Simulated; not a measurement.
# C2Er, PBE: a self-consistent calculation at fixed positions

Program: an electronic-structure code (development build), plane waves with its own PAW datasets. The cell is a known structure type with other elements put in, at an estimated volume. It was generated, and needn't be a real material.

## Input

Lengths are in Å, energies in eV and positions fractional. Keys for the starting density, mixing and convergence are left out.

```yaml
crystal:
  lattice:
    - [0.0, 3.63841, 0.0]
    - [3.63841, 0.0, 0.0]
    - [1.819205, 1.819205, -3.069599]
  atoms:
    - { symbol: C, position: [0.396, 0.396, 0.208] }
    - { symbol: C, position: [0.604, 0.604, 0.792] }
    - { symbol: Er, position: [0.0, 0.0, 0.0] }
kpoints:
  mp_grid: { grid: [6, 6, 6], shift: [0.0, 0.0, 0.0] }
magnetization:
  spin_polarized: false
scf:
  occupations: { method: fermi_dirac, width: 0.0415 }
  lower_state_search: "off"
hamiltonian:
  pseudopotentials: { kind: paw }
  xc: pbe
basis:
  ecutwfc: 420
```

## Result

- Free energy: -12588.0964 eV per cell, -4196.0321 eV per atom (its zero depends on the PAW datasets)
- Energy extrapolated to zero smearing: -12588.0209 eV per cell
- Valence electrons: 30
- k-points at the start of the run: 30
- Spin: not polarised

Electrons near each atom are the smooth valence density's integral over a sphere (radii in Å: C 1.06, Er 1.40). The spheres may overlap, only waves up to 11 Å⁻¹ are summed, and the values aren't ionic charges.

| Atom | Electrons |
|---|---|
| C 1 | 4.27 |
| C 2 | 4.27 |
| Er 3 | 20.06 |

Long-wave Fourier components of the smooth valence density, as its integral over the cell times exp(-iG·r), in electrons:

| h k l | d, Å | Re | Im |
|---|---|---|---|
| 0 1 0 | 3.130 | 11.0 | 0.00 |
| 0 1 1 | 3.130 | 11.0 | 0.00 |
| 1 0 0 | 3.130 | 11.0 | 0.00 |
| 1 0 1 | 3.130 | 11.0 | 0.00 |
| 0 0 1 | 3.070 | 15.8 | 0.00 |
| 1 1 1 | 2.573 | 17.1 | 0.00 |
| 1 -1 0 | 2.573 | 17.1 | 0.00 |
| 1 1 0 | 1.972 | 10.7 | 0.00 |
| 1 1 2 | 1.972 | 10.7 | 0.00 |
| 1 -1 1 | 1.972 | 10.7 | 0.00 |
| 1 -1 -1 | 1.972 | 10.7 | 0.00 |
| 0 2 1 | 1.819 | 11.1 | 0.00 |
| 2 0 1 | 1.819 | 11.1 | 0.00 |
| 0 1 2 | 1.784 | 9.39 | 0.00 |

This state isn't known to be the ground state.
